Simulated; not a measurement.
# CNH, PBEsol: a self-consistent calculation at fixed positions

Program: an electronic-structure code (development build), plane waves with its own PAW datasets. The system is an isolated atom, molecule or cluster in a periodic box.

## Input

Lengths are in Å, energies in eV and positions fractional. Keys for the starting density, mixing and convergence are left out.

```yaml
crystal:
  lattice:
    - [9.951944, 0.0, 0.0]
    - [0.0, 10.061699, 0.0]
    - [0.0, 0.0, 8.609584]
  atoms:
    - { symbol: C, position: [0.490290648, 0.495687124, 0.499211153] }
    - { symbol: "N", position: [0.577075679, 0.418310973, 0.488864381] }
    - { symbol: H, position: [0.422924321, 0.581689027, 0.511135619] }
kpoints:
  mp_grid: { grid: [1, 1, 1], shift: [0.0, 0.0, 0.0] }
magnetization:
  spin_polarized: false
scf:
  occupations: { method: methfessel_paxton, width: 0.1076 }
  lower_state_search: "off"
hamiltonian:
  pseudopotentials: { kind: paw }
  xc: pbesol
basis:
  ecutwfc: 420
```

## Result

- Free energy: -639.3237 eV per cell, -213.1079 eV per atom (its zero depends on the PAW datasets)
- Energy extrapolated to zero smearing: -639.3237 eV per cell
- Valence electrons: 10
- k-points at the start of the run: 1
- Spin: not polarised

Electrons near each atom are the smooth valence density's integral over a sphere (radii in Å: C 1.06, N 1.02, H 0.66). The spheres may overlap, only waves up to 11 Å⁻¹ are summed, and the values aren't ionic charges.

| Atom | Electrons |
|---|---|
| C 1 | 4.73 |
| N 2 | 5.18 |
| H 3 | 0.80 |

Long-wave Fourier components of the smooth valence density, as its integral over the cell times exp(-iG·r), in electrons:

| h k l | d, Å | Re | Im |
|---|---|---|---|
| 0 1 0 | 10.062 | -8.78 | -2.23 |
| 1 0 0 | 9.952 | -8.85 | 1.79 |
| 0 0 1 | 8.610 | -9.36 | -0.32 |
| 1 1 0 | 7.076 | 9.08 | 0.43 |
| 1 -1 0 | 7.076 | 6.54 | -3.32 |
| 0 1 1 | 6.542 | 8.04 | 2.35 |
| 0 1 -1 | 6.542 | 8.42 | 1.82 |
| 1 0 1 | 6.511 | 8.47 | -1.41 |
| 1 0 -1 | 6.511 | 8.12 | -1.95 |
| 1 1 1 | 5.466 | -8.52 | -0.69 |
| 1 1 -1 | 5.466 | -8.54 | -0.11 |
| 1 -1 1 | 5.466 | -6.44 | 2.96 |
| 1 -1 -1 | 5.466 | -5.82 | 3.27 |
| 0 2 0 | 5.031 | 5.84 | 3.38 |

This state isn't known to be the ground state.
